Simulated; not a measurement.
# Sb4Mo2, PBE: a self-consistent calculation at fixed positions

Program: an electronic-structure code (development build), plane waves with its own PAW datasets. The cell is a known structure type with other elements put in, then strained and with its atoms displaced. It was generated, and needn't be a real material.

## Input

Lengths are in Å, energies in eV and positions fractional. Keys for the starting density, mixing and convergence are left out.

```yaml
crystal:
  lattice:
    - [6.369763, -0.022429, 0.023494]
    - [-0.022429, 6.435758, 0.023112]
    - [0.013637, 0.013415, 3.779156]
  atoms:
    - { symbol: Sb, position: [0.307781, 0.313856, 0.97128] }
    - { symbol: Sb, position: [0.134669, 0.798185, 0.538009] }
    - { symbol: Sb, position: [0.696487, 0.655996, 0.033119] }
    - { symbol: Sb, position: [0.849398, 0.205458, 0.554929] }
    - { symbol: Mo, position: [0.0327, 0.038205, 0.014252] }
    - { symbol: Mo, position: [0.521912, 0.510923, 0.531088] }
kpoints:
  mp_grid: { grid: [3, 3, 5], shift: [0.0, 0.0, 0.5] }
magnetization:
  spin_polarized: false
scf:
  occupations: { method: fermi_dirac }
  lower_state_search: "off"
hamiltonian:
  pseudopotentials: { kind: paw }
  xc: pbe
basis:
  ecutwfc: 420
```

## Result

- Free energy: -35844.5522 eV per cell, -5974.0920 eV per atom (its zero depends on the PAW datasets)
- Energy extrapolated to zero smearing: -35844.4900 eV per cell
- Valence electrons: 88
- k-points at the start of the run: 23
- Spin: not polarised

Electrons near each atom are the smooth valence density's integral over a sphere (radii in Å: Sb 1.40, Mo 1.40). The spheres may overlap, only waves up to 11 Å⁻¹ are summed, and the values aren't ionic charges.

| Atom | Electrons |
|---|---|
| Sb 1 | 13.32 |
| Sb 2 | 13.24 |
| Sb 3 | 13.43 |
| Sb 4 | 13.35 |
| Mo 5 | 13.21 |
| Mo 6 | 13.08 |

Long-wave Fourier components of the smooth valence density, as its integral over the cell times exp(-iG·r), in electrons:

| h k l | d, Å | Re | Im |
|---|---|---|---|
| 0 1 0 | 6.436 | -5.15 | -3.34 |
| 1 0 0 | 6.370 | 7.13 | 0.12 |
| 1 -1 0 | 4.543 | 30.9 | -3.64 |
| 1 1 0 | 4.511 | 26.1 | -7.26 |
| 0 0 1 | 3.779 | 0.72 | 6.78 |
| 0 1 1 | 3.269 | 6.34 | -4.06 |
| 1 0 1 | 3.261 | 0.99 | -2.16 |
| 0 1 -1 | 3.248 | -1.37 | -3.29 |
| 1 0 -1 | 3.240 | -3.31 | -4.20 |
| 0 2 0 | 3.218 | -10.2 | -6.58 |
| 2 0 0 | 3.185 | -2.92 | -5.63 |
| 1 1 1 | 2.912 | -29.1 | 2.10 |
| 1 -1 1 | 2.905 | 25.1 | -2.31 |
| 1 -1 -1 | 2.905 | 26.9 | 1.96 |

This state isn't known to be the ground state.
